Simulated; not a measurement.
# S8Tl6Sb2, PBE: a self-consistent calculation at fixed positions

Program: an electronic-structure code (development build), plane waves with its own PAW datasets. The cell is a slab in vacuum. It was generated, and needn't be a real material.

## Input

Lengths are in Å, energies in eV and positions fractional. Keys for the starting density, mixing and convergence are left out.

```yaml
crystal:
  lattice:
    - [6.713673, 0.0, 0.0]
    - [2.010625, 11.783664, 0.0]
    - [0.0, 0.0, 18.035279]
  atoms:
    - { symbol: S, position: [0.258702, 0.002162, 0.320398] }
    - { symbol: Tl, position: [0.807717, 0.586024, 0.29053] }
    - { symbol: Sb, position: [0.76651, 0.271672, 0.048153] }
    - { symbol: S, position: [0.858835, 0.444233, 0.119776] }
    - { symbol: Tl, position: [0.46807, 0.032143, 0.121468] }
    - { symbol: Tl, position: [0.392871, 0.518027, 0.137553] }
    - { symbol: S, position: [0.055819, 0.7329, 0.04185] }
    - { symbol: S, position: [0.635084, 0.322363, 0.259141] }
    - { symbol: Tl, position: [0.781268, 0.05712, 0.294577] }
    - { symbol: Sb, position: [0.655515, 0.754164, 0.040555] }
    - { symbol: S, position: [0.306024, 0.650726, 0.322904] }
    - { symbol: S, position: [0.932051, 0.114431, 0.10516] }
    - { symbol: S, position: [0.58232, 0.766819, 0.153859] }
    - { symbol: Tl, position: [0.063209, 0.81303, 0.207255] }
    - { symbol: S, position: [0.449839, 0.271806, 0.072302] }
    - { symbol: Tl, position: [0.142413, 0.279113, 0.236605] }
kpoints:
  mp_grid: { grid: [3, 2, 1], shift: [0.5, 0.0, 0.0] }
magnetization:
  spin_polarized: false
scf:
  occupations: { method: fermi_dirac }
  lower_state_search: "off"
hamiltonian:
  pseudopotentials: { kind: paw }
  xc: pbe
basis:
  ecutwfc: 420
```

## Result

- Free energy: -88846.2967 eV per cell, -5552.8935 eV per atom (its zero depends on the PAW datasets)
- Energy extrapolated to zero smearing: -88846.0249 eV per cell
- Valence electrons: 156
- k-points at the start of the run: 4
- Spin: not polarised

Electrons near each atom are the smooth valence density's integral over a sphere (radii in Å: S 1.32, Tl 1.40, Sb 1.40). The spheres may overlap, only waves up to 11 Å⁻¹ are summed, and the values aren't ionic charges.

| Atom | Electrons |
|---|---|
| S 1 | 4.91 |
| Tl 2 | 11.07 |
| Sb 3 | 13.34 |
| S 4 | 5.07 |
| Tl 5 | 11.13 |
| Tl 6 | 11.11 |
| S 7 | 5.03 |
| S 8 | 4.93 |
| Tl 9 | 11.08 |
| Sb 10 | 13.18 |
| S 11 | 4.91 |
| S 12 | 5.29 |
| S 13 | 5.47 |
| Tl 14 | 11.10 |
| S 15 | 5.41 |
| Tl 16 | 11.08 |

Long-wave Fourier components of the smooth valence density, as the integral over the cell of the density times exp(-iG·r), in electrons:

| h k l | d, Å | Re | Im |
|---|---|---|---|
| 0 0 1 | 18.035 | 61.1 | -109 |
| 0 1 0 | 11.784 | -0.26 | -0.29 |
| 0 1 1 | 9.865 | -3.92 | -1.91 |
| 0 1 -1 | 9.865 | -1.06 | -1.14 |
| 0 0 2 | 9.018 | -24.6 | -48.0 |
| 0 1 2 | 7.161 | -4.70 | 4.15 |
| 0 1 -2 | 7.161 | 3.08 | -1.29 |
| 1 0 0 | 6.618 | -4.18 | 21.7 |
| 1 1 0 | 6.235 | 5.64 | -1.83 |
| 1 0 1 | 6.213 | -5.04 | 13.8 |
| 1 0 -1 | 6.213 | -19.1 | 18.4 |
| 0 0 3 | 6.012 | 10.8 | -10.6 |
| 1 1 1 | 5.893 | 0.68 | -5.24 |
| 1 1 -1 | 5.893 | 0.07 | 2.85 |

This state isn't known to be the ground state.
